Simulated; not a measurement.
# Ba2PtO6W, r2SCAN: a self-consistent calculation at fixed positions

Program: an electronic-structure code (development build), plane waves with its own PAW datasets. The cell is a known structure type with other elements put in, at an estimated volume. It was generated, and needn't be a real material.

## Input

Lengths are in Å, energies in eV and positions fractional. Keys for the starting density, mixing and convergence are left out.

```yaml
crystal:
  lattice:
    - [0.0, 4.107248, 4.107248]
    - [4.107248, 0.0, 4.107248]
    - [4.107248, 4.107248, 0.0]
  atoms:
    - { symbol: Ba, position: [0.25, 0.25, 0.25] }
    - { symbol: Ba, position: [0.75, 0.75, 0.75] }
    - { symbol: Pt, position: [0.0, 0.0, 0.0] }
    - { symbol: O, position: [0.7375, 0.2625, 0.2625] }
    - { symbol: O, position: [0.2625, 0.7375, 0.2625] }
    - { symbol: O, position: [0.2625, 0.7375, 0.7375] }
    - { symbol: O, position: [0.7375, 0.2625, 0.7375] }
    - { symbol: O, position: [0.2625, 0.2625, 0.7375] }
    - { symbol: O, position: [0.7375, 0.7375, 0.2625] }
    - { symbol: W, position: [0.5, 0.5, 0.5] }
kpoints:
  mp_grid: { grid: [4, 4, 4], shift: [0.0, 0.0, 0.0] }
magnetization:
  spin_polarized: false
scf:
  occupations: { method: fermi_dirac, width: 0.0644 }
  lower_state_search: "off"
hamiltonian:
  pseudopotentials: { kind: paw }
  xc: r2scan
basis:
  ecutwfc: 500
```

## Result

- Free energy: -38281.0115 eV per cell, -3828.1011 eV per atom (its zero depends on the PAW datasets)
- Energy extrapolated to zero smearing: -38280.9772 eV per cell
- Valence electrons: 88
- k-points at the start of the run: 8
- Spin: not polarised

Electrons near each atom are the smooth valence density's integral over a sphere (radii in Å: Ba 1.40, Pt 1.40, O 0.95, W 1.40). The spheres may overlap, only waves up to 11 Å⁻¹ are summed, and the values aren't ionic charges.

| Atom | Electrons |
|---|---|
| Ba 1 | 7.37 |
| Ba 2 | 7.37 |
| Pt 3 | 17.02 |
| O 4 | 5.75 |
| O 5 | 5.75 |
| O 6 | 5.75 |
| O 7 | 5.75 |
| O 8 | 5.75 |
| O 9 | 5.75 |
| W 10 | 13.25 |

Long-wave Fourier components of the smooth valence density, as its integral over the cell times exp(-iG·r), in electrons:

| h k l | d, Å | Re | Im |
|---|---|---|---|
| 0 0 1 | 4.743 | 1.60 | 0.00 |
| 0 1 0 | 4.743 | 1.60 | 0.00 |
| 1 0 0 | 4.743 | 1.60 | 0.00 |
| 1 1 1 | 4.743 | 1.60 | 0.00 |
| 0 1 1 | 4.107 | 22.7 | 0.00 |
| 1 0 1 | 4.107 | 22.7 | 0.00 |
| 1 1 0 | 4.107 | 22.7 | 0.00 |
| 0 1 -1 | 2.904 | 15.1 | 0.00 |
| 1 0 -1 | 2.904 | 15.1 | 0.00 |
| 1 1 2 | 2.904 | 15.1 | 0.00 |
| 1 -1 0 | 2.904 | 15.1 | 0.00 |
| 1 2 1 | 2.904 | 15.1 | 0.00 |
| 2 1 1 | 2.904 | 15.1 | 0.00 |
| 0 1 2 | 2.477 | 3.89 | 0.00 |

This state isn't known to be the ground state.
